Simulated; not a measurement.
# ReBr6K2, a composed functional: a self-consistent calculation at fixed positions

Program: an electronic-structure code (development build), plane waves with its own PAW datasets. The cell matches entry 4124686 of the Crystallography Open Database, at 0.977 times its volume per atom.

## Input

Lengths are in Å, energies in eV and positions fractional. Keys for the starting density, mixing and convergence are left out.

```yaml
crystal:
  lattice:
    - [0.0, 5.182461, 5.182461]
    - [5.182461, 0.0, 5.182461]
    - [5.182461, 5.182461, 0.0]
  atoms:
    - { symbol: Re, position: [0.0, 0.0, 0.0] }
    - { symbol: Br, position: [0.761, 0.239, 0.239] }
    - { symbol: Br, position: [0.239, 0.761, 0.239] }
    - { symbol: Br, position: [0.239, 0.761, 0.761] }
    - { symbol: Br, position: [0.761, 0.239, 0.761] }
    - { symbol: Br, position: [0.239, 0.239, 0.761] }
    - { symbol: Br, position: [0.761, 0.761, 0.239] }
    - { symbol: K, position: [0.25, 0.25, 0.25] }
    - { symbol: K, position: [0.75, 0.75, 0.75] }
kpoints:
  mp_grid: { grid: [2, 2, 2], shift: [0, 0, 0] }
magnetization:
  spin_polarized: false
scf:
  occupations: { method: fermi_dirac, width: 0.0196 }
hamiltonian:
  pseudopotentials: { kind: paw }
  xc: { exchange: pbe, correlation: pbe, exx: { coeff: 0.22 } }
basis:
  ecutwfc: 420
```

## Result

The hybrid ran on the mesh above. Its free energy and density were then corrected to a 3×3×3 mesh, by adding the change that a PBE run showed between the two meshes.

- Free energy: -30660.3494 eV per cell, -3406.7055 eV per atom (its zero depends on the PAW datasets)
- Valence electrons: 75
- k-points at the start of the run: 3
- Spin: not polarised

Electrons near each atom are the smooth valence density's integral over a sphere (radii in Å: Re 1.40, Br 1.40, K 1.40). The spheres may overlap, only waves up to 11 Å⁻¹ are summed, and the values aren't ionic charges.

| Atom | Electrons |
|---|---|
| Re 1 | 13.59 |
| Br 2 | 6.15 |
| Br 3 | 6.15 |
| Br 4 | 6.15 |
| Br 5 | 6.15 |
| Br 6 | 6.15 |
| Br 7 | 6.15 |
| K 8 | 7.78 |
| K 9 | 7.78 |

Long-wave Fourier components of the smooth valence density, as its integral over the cell times exp(-iG·r), in electrons:

| h k l | d, Å | Re | Im |
|---|---|---|---|
| 0 0 1 | 5.984 | 14.9 | 0.00 |
| 0 1 0 | 5.984 | 14.9 | 0.00 |
| 1 0 0 | 5.984 | 14.9 | 0.00 |
| 1 1 1 | 5.984 | 14.9 | 0.00 |
| 0 1 1 | 5.183 | 8.40 | 0.00 |
| 1 0 1 | 5.183 | 8.40 | 0.00 |
| 1 1 0 | 5.183 | 8.40 | 0.00 |
| 0 1 -1 | 3.665 | 13.7 | 0.00 |
| 1 0 -1 | 3.665 | 13.7 | 0.00 |
| 1 1 2 | 3.665 | 13.7 | 0.00 |
| 1 2 1 | 3.665 | 13.7 | 0.00 |
| 1 -1 0 | 3.665 | 13.7 | 0.00 |
| 2 1 1 | 3.665 | 13.7 | 0.00 |
| 0 1 2 | 3.125 | 8.05 | 0.00 |

This state isn't known to be the ground state.
